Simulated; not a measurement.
# F6ZrCu, r2SCAN: a self-consistent calculation at fixed positions

Program: an electronic-structure code (development build), plane waves with its own PAW datasets. The cell is a known structure type with other elements put in, at an estimated volume. It was generated, and needn't be a real material.

## Input

Lengths are in Å, energies in eV and positions fractional. Keys for the starting density, mixing and convergence are left out.

```yaml
crystal:
  lattice:
    - [0.0, 4.03952697, 4.03952697]
    - [4.03952697, 0.0, 4.03952697]
    - [4.03952697, 4.03952697, 0.0]
  atoms:
    - { symbol: F, position: [0.24575, 0.75425, 0.24575] }
    - { symbol: F, position: [0.24575, 0.75425, 0.75425] }
    - { symbol: F, position: [0.75425, 0.24575, 0.75425] }
    - { symbol: F, position: [0.75425, 0.24575, 0.24575] }
    - { symbol: F, position: [0.24575, 0.24575, 0.75425] }
    - { symbol: F, position: [0.75425, 0.75425, 0.24575] }
    - { symbol: Zr, position: [0.0, 0.0, 0.0] }
    - { symbol: Cu, position: [0.5, 0.5, 0.5], spin: 1.0 }
kpoints:
  mp_grid: { grid: [4, 4, 4], shift: [0.0, 0.0, 0.0] }
magnetization:
  spin_polarized: true
scf:
  occupations: { method: gaussian, width: 0.0393 }
hamiltonian:
  pseudopotentials: { kind: paw }
  xc: r2scan
basis:
  ecutwfc: 500
```

## Result

- Free energy: -15692.3680 eV per cell, -1961.5460 eV per atom (its zero depends on the PAW datasets)
- Energy extrapolated to zero smearing: -15692.3648 eV per cell
- Valence electrons: 73
- k-points at the start of the run: 8
- Spin: collinear
- Total spin moment of the cell: about 1.0 μB

Electrons near each atom are the smooth valence density's integral over a sphere (radii in Å: F 0.96, Zr 1.40, Cu 1.40). The spheres may overlap, only waves up to 11 Å⁻¹ are summed, and the values aren't ionic charges. The spin moments are the program's own, from other spheres that don't overlap.

| Atom | Electrons | Spin moment, μB |
|---|---|---|
| F 1 | 6.78 | 0.03 |
| F 2 | 6.78 | 0.03 |
| F 3 | 6.78 | 0.03 |
| F 4 | 6.78 | 0.03 |
| F 5 | 6.78 | 0.03 |
| F 6 | 6.78 | 0.03 |
| Zr 7 | 10.61 | 0.00 |
| Cu 8 | 18.34 | 0.81 |

Long-wave Fourier components of the smooth valence density, as its integral over the cell times exp(-iG·r), in electrons:

| h k l | d, Å | Re | Im |
|---|---|---|---|
| 0 0 1 | 4.664 | -7.19 | 0.00 |
| 0 1 0 | 4.664 | -7.19 | 0.00 |
| 1 0 0 | 4.664 | -7.19 | 0.00 |
| 1 1 1 | 4.664 | -7.19 | 0.00 |
| 0 1 1 | 4.040 | 35.7 | 0.00 |
| 1 0 1 | 4.040 | 35.7 | 0.00 |
| 1 1 0 | 4.040 | 35.7 | 0.00 |
| 0 1 -1 | 2.856 | 8.80 | 0.00 |
| 1 0 -1 | 2.856 | 8.80 | 0.00 |
| 1 1 2 | 2.856 | 8.80 | 0.00 |
| 1 2 1 | 2.856 | 8.80 | 0.00 |
| 1 -1 0 | 2.856 | 8.80 | 0.00 |
| 2 1 1 | 2.856 | 8.80 | 0.00 |
| 0 1 2 | 2.436 | -8.75 | 0.00 |

A later search on this cell and these settings reached a state 12 meV per atom lower, so the state above isn't the ground state.
